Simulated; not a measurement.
# Cd2Cu4, HSE06: a self-consistent calculation at fixed positions

Program: an electronic-structure code (development build), plane waves with its own PAW datasets. The cell is a known structure type with other elements put in, at an estimated volume. It was generated, and needn't be a real material.

## Input

Lengths are in Å, energies in eV and positions fractional. Keys for the starting density, mixing and convergence are left out.

```yaml
crystal:
  lattice:
    - [-2.096665, 3.311555, 3.561391]
    - [4.19333, 0.0, 0.0]
    - [2.096665, 3.311555, -3.561391]
  atoms:
    - { symbol: Cd, position: [0.794, 0.544, 0.706] }
    - { symbol: Cd, position: [0.206, 0.456, 0.294] }
    - { symbol: Cu, position: [0.218, 0.162, 0.894] }
    - { symbol: Cu, position: [0.606, 0.162, 0.282] }
    - { symbol: Cu, position: [0.782, 0.838, 0.106] }
    - { symbol: Cu, position: [0.394, 0.838, 0.718] }
kpoints:
  mp_grid: { grid: [2, 3, 2], shift: [0, 0, 0] }
magnetization:
  spin_polarized: false
scf:
  occupations: { method: fermi_dirac }
hamiltonian:
  pseudopotentials: { kind: paw }
  xc: hse06
basis:
  ecutwfc: 420
```

## Result

The hybrid ran on the mesh above. Its free energy and density were then corrected to a 4×5×4 mesh, by adding the change that a PBE run showed between the two meshes.

- Free energy: -43012.3135 eV per cell, -7168.7189 eV per atom (its zero depends on the PAW datasets)
- Valence electrons: 116
- k-points at the start of the run: 6
- Spin: not polarised

Electrons near each atom are the smooth valence density's integral over a sphere (radii in Å: Cd 1.40, Cu 1.40). The spheres may overlap, only waves up to 11 Å⁻¹ are summed, and the values aren't ionic charges.

| Atom | Electrons |
|---|---|
| Cd 1 | 18.60 |
| Cd 2 | 18.60 |
| Cu 3 | 18.52 |
| Cu 4 | 18.52 |
| Cu 5 | 18.52 |
| Cu 6 | 18.52 |

Long-wave Fourier components of the smooth valence density, as its integral over the cell times exp(-iG·r), in electrons:

| h k l | d, Å | Re | Im |
|---|---|---|---|
| 0 0 1 | 4.850 | 10.7 | 0.00 |
| 1 0 0 | 4.850 | -10.7 | 0.00 |
| 0 1 0 | 3.614 | 4.19 | 0.00 |
| 1 -1 -1 | 3.614 | 4.18 | 0.00 |
| 1 0 -1 | 3.561 | -2.69 | 0.00 |
| 1 0 1 | 3.312 | 17.8 | 0.00 |
| 0 1 -1 | 2.512 | 28.7 | 0.00 |
| 1 1 0 | 2.512 | -28.7 | 0.00 |
| 1 -1 -2 | 2.512 | 28.7 | 0.00 |
| 2 -1 -1 | 2.512 | -28.7 | 0.00 |
| 0 1 2 | 2.441 | 42.9 | 0.00 |
| 1 1 1 | 2.441 | 42.9 | 0.00 |
| 1 -1 1 | 2.441 | 42.9 | 0.00 |
| 2 -1 0 | 2.441 | 42.9 | 0.00 |

This state isn't known to be the ground state.
